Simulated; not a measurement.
# NBiCa3, LDA: a self-consistent calculation at fixed positions

Program: an electronic-structure code (development build), plane waves with its own PAW datasets. The cell is a known structure type with other elements put in, at an estimated volume, with no exact symmetry. It was generated, and needn't be a real material.

## Input

Lengths are in Å, energies in eV and positions fractional. Keys for the starting density, mixing and convergence are left out.

```yaml
crystal:
  lattice:
    - [4.84853333, -0.00893202, 0.00172025]
    - [-0.00893202, 4.84148946, 0.00574689]
    - [0.00172025, 0.00574689, 4.85306268]
  atoms:
    - { symbol: "N", position: [0.506278, 0.506281, 0.494875] }
    - { symbol: Bi, position: [0.990861, 0.998773, 0.987286] }
    - { symbol: Ca, position: [0.981198, 0.495653, 0.497402] }
    - { symbol: Ca, position: [0.497432, 0.004222, 0.493934] }
    - { symbol: Ca, position: [0.512479, 0.483297, 0.955775] }
kpoints:
  mp_grid: { grid: [4, 4, 4], shift: [0.0, 0.0, 0.0] }
magnetization:
  spin_polarized: false
scf:
  occupations: { method: gaussian, width: 0.0122 }
  lower_state_search: "off"
hamiltonian:
  pseudopotentials: { kind: paw }
  xc: lda
basis:
  ecutwfc: 420
```

## Result

- Free energy: -17783.2690 eV per cell, -3556.6538 eV per atom (its zero depends on the PAW datasets)
- Energy extrapolated to zero smearing: -17783.2690 eV per cell
- Valence electrons: 50
- k-points at the start of the run: 36
- Spin: not polarised

Electrons near each atom are the smooth valence density's integral over a sphere (radii in Å: N 1.02, Bi 1.40, Ca 1.40). The spheres may overlap, only waves up to 11 Å⁻¹ are summed, and the values aren't ionic charges.

| Atom | Electrons |
|---|---|
| N 1 | 4.75 |
| Bi 2 | 13.04 |
| Ca 3 | 8.59 |
| Ca 4 | 8.57 |
| Ca 5 | 8.63 |

Long-wave Fourier components of the smooth valence density, as its integral over the cell times exp(-iG·r), in electrons:

| h k l | d, Å | Re | Im |
|---|---|---|---|
| 0 0 1 | 4.853 | -0.98 | 2.47 |
| 1 0 0 | 4.848 | -0.71 | 2.24 |
| 0 1 0 | 4.841 | -0.63 | -0.94 |
| 1 -1 0 | 3.432 | 6.77 | -1.52 |
| 0 1 1 | 3.432 | 7.26 | -1.37 |
| 1 0 1 | 3.431 | 6.92 | -0.52 |
| 1 0 -1 | 3.429 | 7.24 | 0.92 |
| 0 1 -1 | 3.424 | 6.90 | 0.60 |
| 1 1 0 | 3.420 | 6.87 | -0.40 |
| 1 -1 -1 | 2.804 | 19.3 | -2.06 |
| 1 -1 1 | 2.801 | 19.8 | 2.34 |
| 1 1 1 | 2.798 | 19.5 | 3.80 |
| 1 1 -1 | 2.792 | 19.7 | -0.64 |
| 0 0 2 | 2.426 | 21.7 | 3.97 |

This state isn't known to be the ground state.
